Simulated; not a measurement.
# SbB, PBE: a self-consistent calculation at fixed positions

Program: an electronic-structure code (development build), plane waves with its own PAW datasets. The cell is a known structure type with other elements put in, then strained and with its atoms displaced. It was generated, and needn't be a real material.

## Input

Lengths are in Å, energies in eV and positions fractional. Keys for the starting density, mixing and convergence are left out.

```yaml
crystal:
  lattice:
    - [-0.024383, 2.747267, 2.686967]
    - [2.603544, -0.017958, 2.680542]
    - [2.564118, 2.701417, 0.021468]
  atoms:
    - { symbol: Sb, position: [0.230596, 0.27723, 0.258048] }
    - { symbol: B, position: [0.018416, 0.951673, 0.048685] }
kpoints:
  mp_grid: { grid: [6, 6, 6], shift: [0.0, 0.0, 0.5] }
magnetization:
  spin_polarized: false
scf:
  occupations: { method: fermi_dirac, width: 0.0296 }
  lower_state_search: "off"
hamiltonian:
  pseudopotentials: { kind: paw }
  xc: pbe
basis:
  ecutwfc: 420
```

## Result

- Free energy: -6639.2350 eV per cell, -3319.6175 eV per atom (its zero depends on the PAW datasets)
- Energy extrapolated to zero smearing: -6639.2348 eV per cell
- Valence electrons: 18
- k-points at the start of the run: 108
- Spin: not polarised

Electrons near each atom are the smooth valence density's integral over a sphere (radii in Å: Sb 1.40, B 1.15). The spheres may overlap, only waves up to 11 Å⁻¹ are summed, and the values aren't ionic charges.

| Atom | Electrons |
|---|---|
| Sb 1 | 13.33 |
| B 2 | 2.79 |

Long-wave Fourier components of the smooth valence density, as the integral over the cell of the density times exp(-iG·r), in electrons:

| h k l | d, Å | Re | Im |
|---|---|---|---|
| 1 0 0 | 3.107 | 2.60 | -9.22 |
| 0 1 0 | 3.098 | -0.05 | -8.54 |
| 1 1 1 | 3.070 | 2.39 | 8.82 |
| 0 0 1 | 3.037 | 0.93 | -9.37 |
| 1 0 1 | 2.733 | -7.09 | -1.05 |
| 1 1 0 | 2.673 | -6.91 | 0.59 |
| 0 1 1 | 2.595 | -6.58 | 1.72 |
| 2 1 1 | 1.921 | 5.94 | 0.03 |
| 1 -1 0 | 1.905 | 5.56 | 1.44 |
| 0 1 -1 | 1.901 | 5.70 | -0.47 |
| 1 2 1 | 1.867 | 5.41 | -1.37 |
| 1 1 2 | 1.860 | 5.58 | -0.93 |
| 1 0 -1 | 1.857 | 5.61 | 0.97 |
| 2 0 1 | 1.651 | -0.87 | 4.33 |

This state isn't known to be the ground state.
